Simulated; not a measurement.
# Ag4P8, PBE: a self-consistent calculation at fixed positions

Program: an electronic-structure code (development build), plane waves with its own PAW datasets. The cell is strained, with displaced atoms. It was generated, and needn't be a real material.

## Input

Lengths are in Å, energies in eV and positions fractional. Keys for the starting density, mixing and convergence are left out.

```yaml
crystal:
  lattice:
    - [6.312375, 0.010094, -0.013676]
    - [0.008214, 5.119815, 0.011659]
    - [3.13866, 0.021545, 7.247453]
  atoms:
    - { symbol: Ag, position: [0.705661, 0.451511, 0.408231] }
    - { symbol: Ag, position: [0.757107, 0.955834, 0.097582] }
    - { symbol: Ag, position: [0.2482, 0.536892, 0.606093] }
    - { symbol: Ag, position: [0.261035, 0.04138, 0.889309] }
    - { symbol: P, position: [0.578751, 0.766739, 0.683962] }
    - { symbol: P, position: [0.902631, 0.263102, 0.814708] }
    - { symbol: P, position: [0.406963, 0.194172, 0.300915] }
    - { symbol: P, position: [0.064858, 0.744518, 0.205366] }
    - { symbol: P, position: [0.840691, 0.074733, 0.565533] }
    - { symbol: P, position: [0.662668, 0.615239, 0.915618] }
    - { symbol: P, position: [0.166787, 0.88362, 0.421533] }
    - { symbol: P, position: [0.331258, 0.347738, 0.052102] }
kpoints:
  mp_grid: { grid: [3, 4, 3], shift: [0.5, 0.0, 0.5] }
magnetization:
  spin_polarized: false
scf:
  occupations: { method: fermi_dirac }
  lower_state_search: "off"
hamiltonian:
  pseudopotentials: { kind: paw }
  xc: pbe
basis:
  ecutwfc: 420
```

## Result

- Free energy: -36406.6722 eV per cell, -3033.8894 eV per atom (its zero depends on the PAW datasets)
- Energy extrapolated to zero smearing: -36406.6627 eV per cell
- Valence electrons: 116
- k-points at the start of the run: 19
- Spin: not polarised

Electrons near each atom are the smooth valence density's integral over a sphere (radii in Å: Ag 1.40, P 1.39). The spheres may overlap, only waves up to 11 Å⁻¹ are summed, and the values aren't ionic charges.

| Atom | Electrons |
|---|---|
| Ag 1 | 18.07 |
| Ag 2 | 18.15 |
| Ag 3 | 18.10 |
| Ag 4 | 18.26 |
| P 5 | 4.78 |
| P 6 | 4.56 |
| P 7 | 4.70 |
| P 8 | 4.52 |
| P 9 | 4.78 |
| P 10 | 4.66 |
| P 11 | 5.03 |
| P 12 | 4.66 |

Long-wave Fourier components of the smooth valence density, as its integral over the cell times exp(-iG·r), in electrons:

| h k l | d, Å | Re | Im |
|---|---|---|---|
| 0 0 1 | 7.254 | -0.84 | 2.53 |
| 1 0 0 | 5.798 | -4.65 | -0.38 |
| 1 0 1 | 5.779 | 28.1 | 0.96 |
| 0 1 0 | 5.120 | 2.20 | -0.47 |
| 0 1 1 | 4.192 | 39.0 | -1.85 |
| 0 1 -1 | 4.174 | 38.5 | 1.36 |
| 1 0 -1 | 3.848 | -24.4 | -0.08 |
| 1 1 1 | 3.841 | -8.69 | -2.99 |
| 1 1 0 | 3.840 | 4.92 | 2.35 |
| 1 -1 0 | 3.836 | 7.00 | -1.80 |
| 1 0 2 | 3.830 | -0.44 | -0.84 |
| 1 -1 1 | 3.823 | 2.10 | -1.32 |
| 0 0 2 | 3.627 | 15.2 | 0.80 |
| 2 0 1 | 3.156 | -5.16 | 5.50 |

This state isn't known to be the ground state.
